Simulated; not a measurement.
# Cu2S2Fe2O2, PBE: a self-consistent calculation at fixed positions

Program: an electronic-structure code (development build), plane waves with its own PAW datasets. The cell matches entry 7129253 of the Crystallography Open Database, at 0.991 times its volume per atom.

## Input

Lengths are in Å, energies in eV and positions fractional. Keys for the starting density, mixing and convergence are left out.

```yaml
crystal:
  lattice:
    - [3.809707, 0.0, 0.0]
    - [0.0, 3.809707, 0.0]
    - [0.0, 0.0, 8.61742]
  atoms:
    - { symbol: Cu, position: [0.75, 0.25, 0.5] }
    - { symbol: Cu, position: [0.25, 0.75, 0.5] }
    - { symbol: S, position: [0.25, 0.25, 0.3442] }
    - { symbol: S, position: [0.75, 0.75, 0.6558] }
    - { symbol: Fe, position: [0.25, 0.75, 0.0] }
    - { symbol: Fe, position: [0.75, 0.25, 0.0] }
    - { symbol: O, position: [0.25, 0.25, 0.9256] }
    - { symbol: O, position: [0.75, 0.75, 0.0744] }
kpoints:
  mp_grid: { grid: [5, 5, 2], shift: [0.0, 0.0, 0.5] }
magnetization:
  spin_polarized: false
scf:
  occupations: { method: fermi_dirac, width: 0.0125 }
  lower_state_search: "off"
hamiltonian:
  pseudopotentials: { kind: paw }
  xc: pbe
basis:
  ecutwfc: 420
```

## Result

- Free energy: -25146.4546 eV per cell, -3143.3068 eV per atom (its zero depends on the PAW datasets)
- Energy extrapolated to zero smearing: -25146.4497 eV per cell
- Valence electrons: 94
- k-points at the start of the run: 6
- Spin: not polarised

Electrons near each atom are the smooth valence density's integral over a sphere (radii in Å: Cu 1.40, S 1.32, Fe 1.40, O 0.95). The spheres may overlap, only waves up to 11 Å⁻¹ are summed, and the values aren't ionic charges.

| Atom | Electrons |
|---|---|
| Cu 1 | 18.79 |
| Cu 2 | 18.79 |
| S 3 | 5.32 |
| S 4 | 5.32 |
| Fe 5 | 15.80 |
| Fe 6 | 15.80 |
| O 7 | 5.60 |
| O 8 | 5.60 |

Long-wave Fourier components of the smooth valence density, as its integral over the cell times exp(-iG·r), in electrons:

| h k l | d, Å | Re | Im |
|---|---|---|---|
| 0 0 1 | 8.617 | -1.92 | 0.00 |
| 0 0 2 | 4.309 | 62.4 | 0.00 |
| 0 1 1 | 3.484 | -1.00 | 0.00 |
| 0 1 -1 | 3.484 | 1.00 | 0.00 |
| 1 0 1 | 3.484 | -1.00 | 0.00 |
| 1 0 -1 | 3.484 | 1.00 | 0.00 |
| 0 0 3 | 2.873 | -0.32 | 0.00 |
| 0 1 2 | 2.854 | 11.2 | 0.00 |
| 0 1 -2 | 2.854 | -11.2 | 0.00 |
| 1 0 2 | 2.854 | 11.2 | 0.00 |
| 1 0 -2 | 2.854 | -11.2 | 0.00 |
| 1 1 0 | 2.694 | 36.5 | 0.00 |
| 1 -1 0 | 2.694 | -36.5 | 0.00 |
| 1 1 1 | 2.571 | -11.0 | 0.00 |

This state isn't known to be the ground state.
